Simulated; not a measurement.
# TiNaS2, ωPBEh: a self-consistent calculation at fixed positions

Program: an electronic-structure code (development build), plane waves with its own PAW datasets. The cell is strained, with displaced atoms. It was generated, and needn't be a real material.

## Input

Lengths are in Å, energies in eV and positions fractional. Keys for the starting density, mixing and convergence are left out.

```yaml
crystal:
  lattice:
    - [1.668723, 3.014266, 0.004449]
    - [-1.739385, 3.055062, 0.010016]
    - [-1.726838, 1.048464, 6.925245]
  atoms:
    - { symbol: Ti, position: [0.021237, 0.963385, 0.001326], spin: 1.0 }
    - { symbol: Na, position: [0.499588, 0.017962, 0.485092], spin: 0.0 }
    - { symbol: S, position: [0.279656, 0.444512, 0.836208], spin: 0.0 }
    - { symbol: S, position: [0.747081, 0.515707, 0.192801], spin: 0.0 }
kpoints:
  mp_grid: { grid: [6, 6, 3], shift: [0, 0, 0] }
magnetization:
  spin_polarized: true
scf:
  occupations: { method: fermi_dirac, width: 0.02 }
hamiltonian:
  pseudopotentials: { kind: paw }
  xc: wpbeh
basis:
  ecutwfc: 420
```

## Result

- Free energy: -5798.5658 eV per cell, -1449.6414 eV per atom (its zero depends on the PAW datasets)
- Energy extrapolated to zero smearing: -5798.5658 eV per cell
- Valence electrons: 33
- k-points at the start of the run: 56
- Spin: collinear
- Total spin moment of the cell: about 1.0 μB

Electrons near each atom are the smooth valence density's integral over a sphere (radii in Å: Ti 1.40, Na 1.40, S 1.32). The spheres may overlap, only waves up to 11 Å⁻¹ are summed, and the values aren't ionic charges. The spin moments are the program's own, from other spheres that don't overlap.

| Atom | Electrons | Spin moment, μB |
|---|---|---|
| Ti 1 | 11.43 | 0.66 |
| Na 2 | 8.25 | 0.01 |
| S 3 | 5.69 | 0.00 |
| S 4 | 5.60 | -0.01 |

Long-wave Fourier components of the smooth valence density, as its integral over the cell times exp(-iG·r), in electrons:

| h k l | d, Å | Re | Im |
|---|---|---|---|
| 0 0 1 | 6.920 | 6.98 | -1.30 |
| 0 0 2 | 3.460 | 10.7 | 1.94 |
| 1 1 0 | 3.000 | 0.03 | 1.42 |
| 0 1 1 | 2.973 | -0.75 | 1.70 |
| 1 1 1 | 2.916 | 8.81 | 0.80 |
| 1 0 0 | 2.912 | -0.02 | -0.93 |
| 0 1 0 | 2.879 | 8.51 | 0.27 |
| 1 0 -1 | 2.830 | 8.82 | -1.52 |
| 1 1 -1 | 2.614 | 16.0 | -0.12 |
| 0 1 2 | 2.604 | 15.7 | 1.64 |
| 1 0 1 | 2.559 | 15.7 | -0.89 |
| 1 1 2 | 2.455 | -2.45 | 0.38 |
| 0 1 -1 | 2.427 | -2.15 | 2.22 |
| 1 0 -2 | 2.401 | -2.34 | 0.17 |

This state isn't known to be the ground state. A hybrid can settle in a wrong state on a partly filled d or f shell, so these values are doubtful.
